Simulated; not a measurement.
# Sn2P2O6H2, a composed functional: a self-consistent calculation at fixed positions

Program: an electronic-structure code (development build), plane waves with its own PAW datasets. The cell is a known structure type with other elements put in, at an estimated volume, with no exact symmetry. It was generated, and needn't be a real material.

## Input

Lengths are in Å, energies in eV and positions fractional. Keys for the starting density, mixing and convergence are left out.

```yaml
crystal:
  lattice:
    - [4.65212717, -0.18994099, 4.2099483]
    - [3.56100667, -6.25565819, 0.24996378]
    - [2.32096169, 0.10459595, -4.12081609]
  atoms:
    - { symbol: Sn, position: [0.761188, 0.27172, 0.825787] }
    - { symbol: Sn, position: [0.029627, 0.726296, 0.58052] }
    - { symbol: P, position: [0.340395, 0.295445, 0.211396] }
    - { symbol: P, position: [0.656537, 0.724078, 0.031879] }
    - { symbol: O, position: [0.573677, 0.156855, 0.196523] }
    - { symbol: O, position: [0.792124, 0.835063, 0.839973] }
    - { symbol: O, position: [0.140624, 0.450146, 0.998572] }
    - { symbol: O, position: [0.599694, 0.567036, 0.911601] }
    - { symbol: O, position: [0.375607, 0.404989, 0.444907] }
    - { symbol: O, position: [0.79958, 0.600225, 0.348061] }
    - { symbol: H, position: [0.255573, 0.148667, 0.379009] }
    - { symbol: H, position: [0.420282, 0.854714, 0.97849] }
kpoints:
  mp_grid: { grid: [4, 3, 4], shift: [0.0, 0.0, 0.5] }
magnetization:
  spin_polarized: false
scf:
  occupations: { method: gaussian, width: 0.0468 }
  lower_state_search: "off"
hamiltonian:
  pseudopotentials: { kind: paw }
  xc: { exchange: rpbe, correlation: lyp }
basis:
  ecutwfc: 420
```

## Result

- Free energy: -17028.2159 eV per cell, -1419.0180 eV per atom (its zero depends on the PAW datasets)
- Energy extrapolated to zero smearing: -17028.2159 eV per cell
- Valence electrons: 76
- k-points at the start of the run: 24
- Spin: not polarised

Electrons near each atom are the smooth valence density's integral over a sphere (radii in Å: Sn 1.40, P 1.39, O 0.95, H 0.66). The spheres may overlap, only waves up to 11 Å⁻¹ are summed, and the values aren't ionic charges.

| Atom | Electrons |
|---|---|
| Sn 1 | 11.99 |
| Sn 2 | 12.10 |
| P 3 | 10.99 |
| P 4 | 8.97 |
| O 5 | 6.01 |
| O 6 | 5.78 |
| O 7 | 6.23 |
| O 8 | 5.99 |
| O 9 | 5.93 |
| O 10 | 6.01 |
| H 11 | 0.73 |
| H 12 | 0.86 |

Long-wave Fourier components of the smooth valence density, as its integral over the cell times exp(-iG·r), in electrons:

| h k l | d, Å | Re | Im |
|---|---|---|---|
| 0 1 0 | 6.202 | -17.7 | 0.91 |
| 1 1 0 | 5.601 | -4.04 | 17.9 |
| 1 0 0 | 5.372 | 0.60 | 15.9 |
| 0 0 1 | 4.368 | 5.56 | 6.50 |
| 0 1 1 | 4.277 | -6.02 | -7.59 |
| 1 0 -1 | 4.144 | 1.93 | 0.42 |
| 1 1 -1 | 3.553 | -2.00 | -22.9 |
| 1 2 0 | 3.512 | 1.36 | -8.83 |
| 1 -1 -1 | 3.347 | 0.26 | 18.2 |
| 1 1 1 | 3.345 | 1.04 | 1.34 |
| 1 -1 0 | 3.344 | 1.56 | -9.91 |
| 0 1 -1 | 3.129 | 5.24 | -7.37 |
| 0 2 0 | 3.101 | -13.5 | -0.95 |
| 2 1 0 | 3.057 | 5.30 | 11.6 |

This state isn't known to be the ground state.
